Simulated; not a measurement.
# TmP, r2SCAN: a self-consistent calculation at fixed positions

Program: an electronic-structure code (development build), plane waves with its own PAW datasets. The cell is a known structure type with other elements put in, then strained and with its atoms displaced. It was generated, and needn't be a real material.

## Input

Lengths are in Å, energies in eV and positions fractional. Keys for the starting density, mixing and convergence are left out.

```yaml
crystal:
  lattice:
    - [0.027156, 2.796048, 2.82118]
    - [2.891093, 0.052375, 2.795961]
    - [2.872885, 2.752621, 0.070582]
  atoms:
    - { symbol: Tm, position: [0.069591, 0.985414, 0.047347] }
    - { symbol: P, position: [0.549952, 0.416814, 0.487775] }
kpoints:
  mp_grid: { grid: [6, 6, 6], shift: [0.5, 0.5, 0.5] }
magnetization:
  spin_polarized: false
scf:
  occupations: { method: fermi_dirac }
  lower_state_search: standard
hamiltonian:
  pseudopotentials: { kind: paw }
  xc: r2scan
basis:
  ecutwfc: 500
```

## Result

- Free energy: -13683.4049 eV per cell, -6841.7025 eV per atom (its zero depends on the PAW datasets)
- Energy extrapolated to zero smearing: -13683.2575 eV per cell
- Valence electrons: 28
- k-points at the start of the run: 108
- Spin: not polarised

Electrons near each atom are the smooth valence density's integral over a sphere (radii in Å: Tm 1.40, P 1.39). The spheres may overlap, only waves up to 11 Å⁻¹ are summed, and the values aren't ionic charges.

| Atom | Electrons |
|---|---|
| Tm 1 | 20.96 |
| P 2 | 4.76 |

Long-wave Fourier components of the smooth valence density, as the integral over the cell of the density times exp(-iG·r), in electrons:

| h k l | d, Å | Re | Im |
|---|---|---|---|
| 1 1 1 | 3.286 | 11.1 | -10.6 |
| 1 0 0 | 3.245 | 12.8 | -6.30 |
| 0 1 0 | 3.202 | 14.4 | 0.40 |
| 0 0 1 | 3.175 | 13.4 | -4.94 |
| 0 1 1 | 2.868 | 16.3 | -2.15 |
| 1 1 0 | 2.772 | 15.6 | -4.72 |
| 1 0 1 | 2.747 | 12.5 | -10.3 |
| 1 2 1 | 2.009 | 10.1 | -5.87 |
| 1 1 2 | 1.987 | 7.03 | -9.19 |
| 2 1 1 | 1.986 | 5.67 | -10.1 |
| 1 -1 0 | 1.981 | 10.1 | -5.95 |
| 1 0 -1 | 1.977 | 11.5 | -1.67 |
| 0 1 -1 | 1.918 | 10.4 | 4.28 |
| 1 2 2 | 1.732 | 6.63 | -7.45 |

This state isn't known to be the ground state. Spin polarisation was switched off, and a magnetic state may lie much lower.
